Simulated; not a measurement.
# PdZn, r2SCAN: a self-consistent calculation at fixed positions

Program: an electronic-structure code (development build), plane waves with its own PAW datasets. The cell is a known structure type with other elements put in, then strained and with its atoms displaced. It was generated, and needn't be a real material.

## Input

Lengths are in Å, energies in eV and positions fractional. Keys for the starting density, mixing and convergence are left out.

```yaml
crystal:
  lattice:
    - [-0.034476, 2.330543, 2.343023]
    - [2.427597, -0.073386, 2.381933]
    - [2.422344, 2.364201, -0.068133]
  atoms:
    - { symbol: Pd, position: [0.292253, 0.247291, 0.264908] }
    - { symbol: Zn, position: [0.041908, 0.968715, 0.017599] }
kpoints:
  mp_grid: { grid: [6, 6, 6], shift: [0.0, 0.0, 0.0] }
magnetization:
  spin_polarized: false
scf:
  occupations: { method: fermi_dirac }
  lower_state_search: "off"
hamiltonian:
  pseudopotentials: { kind: paw }
  xc: r2scan
basis:
  ecutwfc: 500
```

## Result

- Free energy: -10308.0808 eV per cell, -5154.0404 eV per atom (its zero depends on the PAW datasets)
- Energy extrapolated to zero smearing: -10308.0700 eV per cell
- Valence electrons: 30
- k-points at the start of the run: 112
- Spin: not polarised

Electrons near each atom are the smooth valence density's integral over a sphere (radii in Å: Pd 1.40, Zn 1.40). The spheres may overlap, only waves up to 11 Å⁻¹ are summed, and the values aren't ionic charges.

| Atom | Electrons |
|---|---|
| Pd 1 | 18.23 |
| Zn 2 | 13.20 |

Long-wave Fourier components of the smooth valence density, as its integral over the cell times exp(-iG·r), in electrons:

| h k l | d, Å | Re | Im |
|---|---|---|---|
| 0 1 0 | 2.825 | 8.19 | -9.52 |
| 0 0 1 | 2.817 | 7.06 | -11.9 |
| 1 0 0 | 2.763 | 4.91 | -12.6 |
| 1 1 1 | 2.711 | 11.4 | 8.68 |
| 0 1 1 | 2.442 | -2.21 | 1.36 |
| 1 1 0 | 2.395 | -1.83 | 1.83 |
| 1 0 1 | 2.382 | -1.98 | 0.62 |
| 0 1 -1 | 1.728 | 11.1 | 2.33 |
| 1 0 -1 | 1.721 | 11.2 | -1.83 |
| 1 -1 0 | 1.720 | 10.5 | -4.07 |
| 1 2 1 | 1.699 | 10.8 | -1.69 |
| 1 1 2 | 1.691 | 10.3 | -3.91 |
| 2 1 1 | 1.652 | 9.21 | -5.32 |
| 0 2 1 | 1.474 | 4.77 | 5.34 |

This state isn't known to be the ground state.
